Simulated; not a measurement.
# C3SiF2H6, r2SCAN: a self-consistent calculation at fixed positions

Program: an electronic-structure code (development build), plane waves with its own PAW datasets. The system is an isolated atom, molecule or cluster in a periodic box.

## Input

Lengths are in Å, energies in eV and positions fractional. Keys for the starting density, mixing and convergence are left out.

```yaml
crystal:
  lattice:
    - [16.62411, 0.0, 0.0]
    - [0.0, 15.216178, 0.0]
    - [0.0, 0.0, 15.059436]
  atoms:
    - { symbol: C, position: [0.508606985, 0.533041091, 0.510812294] }
    - { symbol: Si, position: [0.618564558, 0.52796118, 0.517452629] }
    - { symbol: C, position: [0.475678743, 0.46507876, 0.454605514] }
    - { symbol: C, position: [0.39273085, 0.447556159, 0.443167521] }
    - { symbol: F, position: [0.472627237, 0.53489849, 0.588554734] }
    - { symbol: H, position: [0.491571672, 0.595130392, 0.477071072] }
    - { symbol: H, position: [0.637217602, 0.493617642, 0.612052445] }
    - { symbol: H, position: [0.648566353, 0.616048699, 0.522185634] }
    - { symbol: H, position: [0.648282601, 0.465893146, 0.454967359] }
    - { symbol: H, position: [0.516878079, 0.424688801, 0.416507383] }
    - { symbol: H, position: [0.351433647, 0.492890896, 0.485222967] }
    - { symbol: F, position: [0.368683362, 0.383951301, 0.387947555] }
kpoints:
  mp_grid: { grid: [1, 1, 1], shift: [0.0, 0.0, 0.0] }
magnetization:
  spin_polarized: false
scf:
  occupations: { method: fermi_dirac, width: 0.0505 }
  lower_state_search: "off"
hamiltonian:
  pseudopotentials: { kind: paw }
  xc: r2scan
basis:
  ecutwfc: 500
```

## Result

- Free energy: -3105.9930 eV per cell, -258.8328 eV per atom (its zero depends on the PAW datasets)
- Energy extrapolated to zero smearing: -3105.9930 eV per cell
- Valence electrons: 36
- k-points at the start of the run: 1
- Spin: not polarised

Electrons near each atom are the smooth valence density's integral over a sphere (radii in Å: C 1.06, Si 1.40, F 0.96, H 0.66). The spheres may overlap, only waves up to 11 Å⁻¹ are summed, and the values aren't ionic charges.

| Atom | Electrons |
|---|---|
| C 1 | 5.18 |
| Si 2 | 4.29 |
| C 3 | 4.63 |
| C 4 | 4.71 |
| F 5 | 6.93 |
| H 6 | 0.87 |
| H 7 | 0.70 |
| H 8 | 0.76 |
| H 9 | 0.76 |
| H 10 | 0.88 |
| H 11 | 0.78 |
| F 12 | 6.85 |

Long-wave Fourier components of the smooth valence density, as its integral over the cell times exp(-iG·r), in electrons:

| h k l | d, Å | Re | Im |
|---|---|---|---|
| 1 0 0 | 16.624 | -29.6 | -4.96 |
| 0 1 0 | 15.216 | -32.3 | -3.36 |
| 0 0 1 | 15.059 | -31.6 | -2.76 |
| 1 1 0 | 11.224 | 22.1 | 5.66 |
| 1 -1 0 | 11.224 | 31.7 | 1.87 |
| 1 0 1 | 11.161 | 21.8 | 4.91 |
| 1 0 -1 | 11.161 | 30.5 | 2.38 |
| 0 1 1 | 10.704 | 23.7 | 3.82 |
| 0 1 -1 | 10.704 | 33.4 | 0.75 |
| 1 1 1 | 8.999 | -12.9 | -2.00 |
| 1 1 -1 | 8.999 | -27.0 | -6.01 |
| 1 -1 1 | 8.999 | -28.0 | -4.45 |
| 1 -1 -1 | 8.999 | -27.5 | 1.32 |
| 2 0 0 | 8.312 | 15.1 | 8.10 |

This state isn't known to be the ground state.
